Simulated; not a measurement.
# Cl12Ir4, r2SCAN: a self-consistent calculation at fixed positions

Program: an electronic-structure code (development build), plane waves with its own PAW datasets. The cell matches entry 1534192 of the Crystallography Open Database, at 1.032 times its volume per atom.

## Input

Lengths are in Å, energies in eV and positions fractional. Keys for the starting density, mixing and convergence are left out.

```yaml
crystal:
  lattice:
    - [0.0, 4.95665485, 10.51962834]
    - [3.51159544, 0.0, 10.51962834]
    - [3.51159544, 4.95665485, 0.0]
  atoms:
    - { symbol: Cl, position: [0.2784, 0.7962, 0.4476] }
    - { symbol: Cl, position: [0.7962, 0.2784, 0.9778] }
    - { symbol: Cl, position: [0.9778, 0.4476, 0.7962] }
    - { symbol: Cl, position: [0.4476, 0.9778, 0.2784] }
    - { symbol: Cl, position: [0.7216, 0.2038, 0.5524] }
    - { symbol: Cl, position: [0.2038, 0.7216, 0.0222] }
    - { symbol: Cl, position: [0.0222, 0.5524, 0.2038] }
    - { symbol: Cl, position: [0.5524, 0.0222, 0.7216] }
    - { symbol: Ir, position: [0.04164, 0.04164, 0.20836] }
    - { symbol: Ir, position: [0.20836, 0.20836, 0.04164] }
    - { symbol: Ir, position: [0.95836, 0.95836, 0.79164] }
    - { symbol: Ir, position: [0.79164, 0.79164, 0.95836] }
    - { symbol: Cl, position: [0.3445, 0.9055, 0.9055] }
    - { symbol: Cl, position: [0.9055, 0.3445, 0.3445] }
    - { symbol: Cl, position: [0.6555, 0.0945, 0.0945] }
    - { symbol: Cl, position: [0.0945, 0.6555, 0.6555] }
kpoints:
  mp_grid: { grid: [3, 3, 3], shift: [0.5, 0.5, 0.0] }
magnetization:
  spin_polarized: false
scf:
  occupations: { method: methfessel_paxton, width: 0.0311 }
  lower_state_search: "off"
hamiltonian:
  pseudopotentials: { kind: paw }
  xc: r2scan
basis:
  ecutwfc: 500
```

## Result

- Free energy: -60808.3387 eV per cell, -3800.5212 eV per atom (its zero depends on the PAW datasets)
- Energy extrapolated to zero smearing: -60808.3387 eV per cell
- Valence electrons: 152
- k-points at the start of the run: 8
- Spin: not polarised

Electrons near each atom are the smooth valence density's integral over a sphere (radii in Å: Cl 1.28, Ir 1.40). The spheres may overlap, only waves up to 11 Å⁻¹ are summed, and the values aren't ionic charges.

| Atom | Electrons |
|---|---|
| Cl 1 | 6.26 |
| Cl 2 | 6.26 |
| Cl 3 | 6.26 |
| Cl 4 | 6.26 |
| Cl 5 | 6.26 |
| Cl 6 | 6.26 |
| Cl 7 | 6.26 |
| Cl 8 | 6.26 |
| Ir 9 | 16.02 |
| Ir 10 | 16.02 |
| Ir 11 | 16.02 |
| Ir 12 | 16.02 |
| Cl 13 | 6.32 |
| Cl 14 | 6.32 |
| Cl 15 | 6.32 |
| Cl 16 | 6.32 |

Long-wave Fourier components of the smooth valence density, as its integral over the cell times exp(-iG·r), in electrons:

| h k l | d, Å | Re | Im |
|---|---|---|---|
| 0 0 1 | 5.529 | 39.5 | 0.00 |
| 0 1 0 | 5.529 | 39.5 | 0.00 |
| 1 0 0 | 5.529 | 39.5 | 0.00 |
| 1 1 1 | 5.529 | -39.5 | 0.00 |
| 2 2 0 | 5.260 | 31.9 | 0.00 |
| 0 1 -1 | 4.484 | 28.0 | 0.00 |
| 2 1 1 | 4.484 | -28.0 | 0.00 |
| 1 1 -1 | 4.438 | 3.03 | 0.00 |
| 1 2 0 | 4.438 | -3.03 | 0.00 |
| 2 1 0 | 4.438 | -3.03 | 0.00 |
| 2 2 1 | 4.438 | -3.03 | 0.00 |
| 2 2 -1 | 3.392 | 26.3 | 0.00 |
| 2 3 0 | 3.392 | 26.3 | 0.00 |
| 3 2 0 | 3.392 | 26.3 | 0.00 |

This state isn't known to be the ground state.
